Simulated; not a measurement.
# Ti2B2Tb2, PBE: a self-consistent calculation at fixed positions

Program: an electronic-structure code (development build), plane waves with its own PAW datasets. The cell is a known structure type with other elements put in, then strained and with its atoms displaced. It was generated, and needn't be a real material.

## Input

Lengths are in Å, energies in eV and positions fractional. Keys for the starting density, mixing and convergence are left out.

```yaml
crystal:
  lattice:
    - [3.852928, 0.016802, -0.003112]
    - [0.016802, 3.930467, 0.019614]
    - [-0.005858, 0.036915, 7.175013]
  atoms:
    - { symbol: Ti, position: [0.737377, 0.271707, 0.992917] }
    - { symbol: Ti, position: [0.247434, 0.735655, 0.973293] }
    - { symbol: B, position: [0.280635, 0.247854, 0.239479] }
    - { symbol: B, position: [0.705467, 0.754973, 0.740427] }
    - { symbol: Tb, position: [0.285434, 0.235308, 0.654355] }
    - { symbol: Tb, position: [0.753074, 0.736245, 0.368686] }
kpoints:
  mp_grid: { grid: [5, 5, 3], shift: [0.5, 0.5, 0.0] }
magnetization:
  spin_polarized: false
scf:
  occupations: { method: fermi_dirac }
  lower_state_search: "off"
hamiltonian:
  pseudopotentials: { kind: paw }
  xc: pbe
basis:
  ecutwfc: 420
```

## Result

- Free energy: -25188.4530 eV per cell, -4198.0755 eV per atom (its zero depends on the PAW datasets)
- Energy extrapolated to zero smearing: -25187.6659 eV per cell
- Valence electrons: 68
- k-points at the start of the run: 38
- Spin: not polarised

Electrons near each atom are the smooth valence density's integral over a sphere (radii in Å: Ti 1.40, B 1.15, Tb 1.40). The spheres may overlap, only waves up to 11 Å⁻¹ are summed, and the values aren't ionic charges.

| Atom | Electrons |
|---|---|
| Ti 1 | 10.91 |
| Ti 2 | 10.92 |
| B 3 | 2.44 |
| B 4 | 2.60 |
| Tb 5 | 17.00 |
| Tb 6 | 16.89 |

Long-wave Fourier components of the smooth valence density, as its integral over the cell times exp(-iG·r), in electrons:

| h k l | d, Å | Re | Im |
|---|---|---|---|
| 0 0 1 | 7.175 | 0.28 | 3.86 |
| 0 1 0 | 3.930 | -1.82 | 0.06 |
| 1 0 0 | 3.853 | -4.32 | 0.27 |
| 0 0 2 | 3.587 | 6.53 | 3.85 |
| 0 1 1 | 3.462 | 13.8 | -0.10 |
| 0 1 -1 | 3.432 | -17.2 | -3.41 |
| 1 0 -1 | 3.397 | -16.4 | 0.92 |
| 1 0 1 | 3.392 | 18.2 | -4.43 |
| 1 1 0 | 2.763 | -10.5 | 0.92 |
| 1 -1 0 | 2.740 | 10.1 | -5.26 |
| 0 1 2 | 2.663 | -23.5 | 0.52 |
| 0 1 -2 | 2.636 | 19.8 | 4.69 |
| 1 0 -2 | 2.628 | 19.2 | 0.74 |
| 1 0 2 | 2.623 | -17.3 | 5.55 |

This state isn't known to be the ground state.
